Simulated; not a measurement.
# Cu2N2, HSE06: a self-consistent calculation at fixed positions

Program: an electronic-structure code (development build), plane waves with its own PAW datasets. The cell is a known structure type with other elements put in, at an estimated volume. It was generated, and needn't be a real material.

## Input

Lengths are in Å, energies in eV and positions fractional. Keys for the starting density, mixing and convergence are left out.

```yaml
crystal:
  lattice:
    - [2.421024, 0.0, 0.0]
    - [0.0, 3.140041, 0.0]
    - [0.0, 0.0, 5.337763]
  atoms:
    - { symbol: Cu, position: [0.25, 0.75, 0.4527], spin: 1.0 }
    - { symbol: Cu, position: [0.75, 0.25, 0.5473], spin: -1.0 }
    - { symbol: "N", position: [0.25, 0.25, 0.2213] }
    - { symbol: "N", position: [0.75, 0.75, 0.7787] }
kpoints:
  mp_grid: { grid: [7, 6, 4], shift: [0, 0, 0] }
magnetization:
  spin_polarized: true
scf:
  occupations: { method: fermi_dirac }
hamiltonian:
  pseudopotentials: { kind: paw }
  xc: hse06
basis:
  ecutwfc: 420
```

## Result

- Free energy: -14004.3393 eV per cell, -3501.0848 eV per atom (its zero depends on the PAW datasets)
- Energy extrapolated to zero smearing: -14004.3150 eV per cell
- Valence electrons: 48
- k-points at the start of the run: 48
- Spin: collinear
- Total spin moment of the cell: about 0.0 μB

Electrons near each atom are the smooth valence density's integral over a sphere (radii in Å: Cu 1.40, N 1.02). The spheres may overlap, only waves up to 11 Å⁻¹ are summed, and the values aren't ionic charges. The spin moments are the program's own, from other spheres that don't overlap.

| Atom | Electrons | Spin moment, μB |
|---|---|---|
| Cu 1 | 20.56 | 0.01 |
| Cu 2 | 20.56 | -0.01 |
| N 3 | 4.47 | -0.09 |
| N 4 | 4.47 | 0.09 |

Long-wave Fourier components of the smooth valence density, as its integral over the cell times exp(-iG·r), in electrons:

| h k l | d, Å | Re | Im |
|---|---|---|---|
| 0 0 1 | 5.338 | -31.3 | 0.00 |
| 0 1 1 | 2.707 | 2.32 | 0.00 |
| 0 1 -1 | 2.707 | -2.32 | 0.00 |
| 0 0 2 | 2.669 | 17.6 | 0.00 |
| 1 0 1 | 2.205 | -11.7 | 0.00 |
| 1 0 -1 | 2.205 | 11.7 | 0.00 |
| 0 1 2 | 2.034 | -14.3 | 0.00 |
| 0 1 -2 | 2.034 | 14.3 | 0.00 |
| 1 1 0 | 1.917 | 18.3 | 0.00 |
| 1 -1 0 | 1.917 | -18.3 | 0.00 |
| 1 1 1 | 1.804 | -20.5 | 0.00 |
| 1 1 -1 | 1.804 | -20.5 | 0.00 |
| 1 -1 1 | 1.804 | 20.5 | 0.00 |
| 1 -1 -1 | 1.804 | 20.5 | 0.00 |

This state isn't known to be the ground state.
